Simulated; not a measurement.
# Ag2Sc2F4, revPBE0: a self-consistent calculation at fixed positions

Program: an electronic-structure code (development build), plane waves with its own PAW datasets. The cell is a known structure type with other elements put in, then strained and with its atoms displaced. It was generated, and needn't be a real material.

## Input

Lengths are in Å, energies in eV and positions fractional. Keys for the starting density, mixing and convergence are left out.

```yaml
crystal:
  lattice:
    - [1.676517, 2.884106, 0.021707]
    - [-1.631315, 2.858009, 0.003078]
    - [0.07137, 0.054824, 12.917531]
  atoms:
    - { symbol: Ag, position: [0.352171, 0.326889, 0.24942] }
    - { symbol: Ag, position: [0.665172, 0.659888, 0.749435] }
    - { symbol: Sc, position: [0.010065, 0.001871, 0.003145] }
    - { symbol: Sc, position: [0.006603, 0.99083, 0.500686] }
    - { symbol: F, position: [0.329779, 0.343838, 0.083549] }
    - { symbol: F, position: [0.672408, 0.662028, 0.580752] }
    - { symbol: F, position: [0.345197, 0.329008, 0.418656] }
    - { symbol: F, position: [0.668538, 0.664502, 0.918235] }
kpoints:
  mp_grid: { grid: [4, 4, 1], shift: [0, 0, 0] }
magnetization:
  spin_polarized: false
scf:
  occupations: { method: fermi_dirac, width: 0.0162 }
hamiltonian:
  pseudopotentials: { kind: paw }
  xc: revpbe0
basis:
  ecutwfc: 420
```

## Result

The hybrid ran on the mesh above. Its free energy and density were then corrected to a 6×6×2 mesh, by adding the change that a revPBE run showed between the two meshes.

- Free energy: -22712.3355 eV per cell, -2839.0419 eV per atom (its zero depends on the PAW datasets)
- Valence electrons: 88
- k-points at the start of the run: 10
- Spin: not polarised

Electrons near each atom are the smooth valence density's integral over a sphere (radii in Å: Ag 1.40, Sc 1.40, F 0.96). The spheres may overlap, only waves up to 11 Å⁻¹ are summed, and the values aren't ionic charges.

| Atom | Electrons |
|---|---|
| Ag 1 | 18.04 |
| Ag 2 | 18.02 |
| Sc 3 | 9.67 |
| Sc 4 | 9.68 |
| F 5 | 6.81 |
| F 6 | 6.81 |
| F 7 | 6.80 |
| F 8 | 6.80 |

Long-wave Fourier components of the smooth valence density, as its integral over the cell times exp(-iG·r), in electrons:

| h k l | d, Å | Re | Im |
|---|---|---|---|
| 0 0 1 | 12.917 | -0.06 | -0.25 |
| 0 0 2 | 6.458 | -2.37 | -0.74 |
| 0 0 3 | 4.306 | -0.32 | -0.38 |
| 0 0 4 | 3.229 | 29.8 | -0.17 |
| 1 0 0 | 2.885 | -12.1 | 0.39 |
| 1 1 0 | 2.871 | -8.98 | 0.03 |
| 0 1 0 | 2.847 | -11.1 | -0.22 |
| 1 0 1 | 2.825 | -28.8 | 0.79 |
| 1 0 -1 | 2.808 | 29.2 | -1.72 |
| 1 1 1 | 2.807 | 30.7 | -1.08 |
| 1 1 -1 | 2.797 | -30.6 | 0.04 |
| 0 1 -1 | 2.783 | 29.2 | 0.72 |
| 0 1 1 | 2.777 | -29.8 | -1.13 |
| 1 0 2 | 2.648 | 18.4 | -1.65 |

This state isn't known to be the ground state.
